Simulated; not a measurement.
# HoMn2Si2, r2SCAN: a self-consistent calculation at fixed positions

Program: an electronic-structure code (development build), plane waves with its own PAW datasets. The cell is a known structure type with other elements put in, then strained and with its atoms displaced. It was generated, and needn't be a real material.

## Input

Lengths are in Å, energies in eV and positions fractional. Keys for the starting density, mixing and convergence are left out.

```yaml
crystal:
  lattice:
    - [-0.008318, 3.991413, -0.048108]
    - [4.029771, -0.008318, 0.017045]
    - [1.988306, 2.054827, -5.22579]
  atoms:
    - { symbol: Ho, position: [0.007996, 0.99156, 0.991334] }
    - { symbol: Mn, position: [0.759446, 0.26538, 0.506248] }
    - { symbol: Mn, position: [0.242501, 0.727155, 0.503691] }
    - { symbol: Si, position: [0.393378, 0.375412, 0.243401] }
    - { symbol: Si, position: [0.639614, 0.618276, 0.762954] }
kpoints:
  mp_grid: { grid: [5, 5, 4], shift: [0.5, 0.5, 0.5] }
magnetization:
  spin_polarized: false
scf:
  occupations: { method: cold, width: 0.0344 }
hamiltonian:
  pseudopotentials: { kind: paw }
  xc: r2scan
basis:
  ecutwfc: 500
```

## Result

- Free energy: -20414.6770 eV per cell, -4082.9354 eV per atom (its zero depends on the PAW datasets)
- Energy extrapolated to zero smearing: -20414.6758 eV per cell
- Valence electrons: 59
- k-points at the start of the run: 50
- Spin: not polarised

Electrons near each atom are the smooth valence density's integral over a sphere (radii in Å: Ho 1.40, Mn 1.40, Si 1.40). The spheres may overlap, only waves up to 11 Å⁻¹ are summed, and the values aren't ionic charges.

| Atom | Electrons |
|---|---|
| Ho 1 | 18.87 |
| Mn 2 | 14.69 |
| Mn 3 | 14.70 |
| Si 4 | 3.65 |
| Si 5 | 3.71 |

Long-wave Fourier components of the smooth valence density, as the integral over the cell of the density times exp(-iG·r), in electrons:

| h k l | d, Å | Re | Im |
|---|---|---|---|
| 0 0 1 | 5.209 | -8.40 | 1.79 |
| 0 1 0 | 3.769 | 10.0 | 0.71 |
| 1 0 1 | 3.757 | 11.4 | 0.46 |
| 0 1 1 | 3.748 | 15.7 | 1.64 |
| 1 0 0 | 3.697 | 14.1 | -0.51 |
| 1 -1 0 | 2.841 | -5.27 | -0.99 |
| 1 1 1 | 2.830 | -4.95 | 0.81 |
| 1 0 2 | 2.652 | 14.5 | 0.49 |
| 0 1 -1 | 2.642 | 15.4 | 0.14 |
| 0 1 2 | 2.620 | 10.3 | 2.06 |
| 0 0 2 | 2.604 | 29.5 | 0.20 |
| 1 0 -1 | 2.589 | 12.0 | -1.37 |
| 1 -1 1 | 2.519 | 30.2 | -1.70 |
| 1 1 2 | 2.498 | 29.6 | 0.49 |

This state isn't known to be the ground state. Spin polarisation was switched off, and a magnetic state may lie much lower.
